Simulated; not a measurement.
# La2Ni18Mg4, r2SCAN: a self-consistent calculation at fixed positions

Program: an electronic-structure code (development build), plane waves with its own PAW datasets. The cell is a crystal's, with a point defect. It was generated, and needn't be a real material.

## Input

Lengths are in Å, energies in eV and positions fractional. Keys for the starting density, mixing and convergence are left out.

```yaml
crystal:
  lattice:
    - [7.314713, 4.209725, 0.01369]
    - [-2.583288, 4.46096, -0.060592]
    - [2.498265, 1.324823, 8.186445]
  atoms:
    - { symbol: La, position: [0.991293, 0.997598, 0.006204] }
    - { symbol: La, position: [0.50251, 0.509408, 0.003743] }
    - { symbol: Ni, position: [0.493037, 0.998524, 0.496354] }
    - { symbol: Ni, position: [0.001472, 0.512013, 0.503339] }
    - { symbol: Ni, position: [0.331973, 0.00586, 0.000641] }
    - { symbol: Ni, position: [0.842362, 0.493148, 0.997746] }
    - { symbol: Ni, position: [0.168381, 0.49071, 0.006237] }
    - { symbol: Ni, position: [0.668504, 0.994106, 0.00579] }
    - { symbol: Ni, position: [0.16792, 0.242292, 0.255914] }
    - { symbol: Ni, position: [0.667956, 0.752878, 0.251111] }
    - { symbol: Ni, position: [0.165342, 0.74888, 0.263165] }
    - { symbol: Ni, position: [0.668594, 0.241226, 0.250924] }
    - { symbol: Ni, position: [0.409297, 0.005495, 0.257662] }
    - { symbol: Ni, position: [0.910678, 0.508277, 0.252784] }
    - { symbol: Mg, position: [0.32649, 0.253843, 0.746772] }
    - { symbol: Ni, position: [0.842273, 0.750132, 0.745102] }
    - { symbol: Ni, position: [0.091846, 0.49264, 0.746617] }
    - { symbol: Ni, position: [0.585198, 0.005794, 0.743884] }
    - { symbol: Ni, position: [0.331711, 0.744585, 0.747299] }
    - { symbol: Ni, position: [0.835225, 0.252194, 0.748017] }
    - { symbol: Ni, position: [0.361833, 0.493779, 0.439423] }
    - { symbol: Mg, position: [0.855966, 0.992147, 0.434756] }
    - { symbol: Mg, position: [0.147014, 0.001187, 0.558662] }
    - { symbol: Mg, position: [0.633742, 0.497377, 0.569664] }
kpoints:
  mp_grid: { grid: [3, 4, 3], shift: [0.5, 0.5, 0.0] }
magnetization:
  spin_polarized: false
scf:
  occupations: { method: fermi_dirac, width: 0.0584 }
  lower_state_search: "off"
hamiltonian:
  pseudopotentials: { kind: paw }
  xc: r2scan
basis:
  ecutwfc: 500
```

## Result

- Free energy: -125450.6001 eV per cell, -5227.1083 eV per atom (its zero depends on the PAW datasets)
- Energy extrapolated to zero smearing: -125450.4206 eV per cell
- Valence electrons: 386
- k-points at the start of the run: 18
- Spin: not polarised

Electrons near each atom are the smooth valence density's integral over a sphere (radii in Å: La 1.40, Ni 1.38, Mg 1.40). The spheres may overlap, only waves up to 11 Å⁻¹ are summed, and the values aren't ionic charges.

| Atom | Electrons |
|---|---|
| La 1 | 8.31 |
| La 2 | 8.26 |
| Ni 3 | 17.65 |
| Ni 4 | 17.65 |
| Ni 5 | 17.73 |
| Ni 6 | 17.76 |
| Ni 7 | 17.76 |
| Ni 8 | 17.76 |
| Ni 9 | 17.68 |
| Ni 10 | 17.71 |
| Ni 11 | 17.69 |
| Ni 12 | 17.70 |
| Ni 13 | 17.75 |
| Ni 14 | 17.74 |
| Mg 15 | 9.51 |
| Ni 16 | 17.68 |
| Ni 17 | 17.78 |
| Ni 18 | 17.70 |
| Ni 19 | 17.72 |
| Ni 20 | 17.69 |
| Ni 21 | 17.12 |
| Mg 22 | 8.85 |
| Mg 23 | 8.89 |
| Mg 24 | 8.86 |

Long-wave Fourier components of the smooth valence density, as its integral over the cell times exp(-iG·r), in electrons:

| h k l | d, Å | Re | Im |
|---|---|---|---|
| 0 0 1 | 8.180 | 5.78 | -12.3 |
| 1 0 0 | 7.973 | 0.46 | -1.79 |
| 1 0 1 | 6.964 | -1.69 | 15.2 |
| 0 1 0 | 5.154 | -6.63 | 6.44 |
| 1 0 -1 | 4.955 | 13.2 | 1.73 |
| 0 1 -1 | 4.408 | 11.9 | -1.38 |
| 1 1 0 | 4.339 | -73.4 | 5.22 |
| 1 -1 0 | 4.318 | -80.9 | 8.12 |
| 0 1 1 | 4.315 | 0.20 | -4.86 |
| 1 0 2 | 4.249 | -0.47 | -14.0 |
| 1 -1 1 | 4.174 | -33.4 | -9.65 |
| 2 0 1 | 4.161 | -72.2 | 0.67 |
| 1 1 1 | 4.112 | -25.8 | -0.67 |
| 0 0 2 | 4.090 | -44.5 | 4.25 |

This state isn't known to be the ground state.
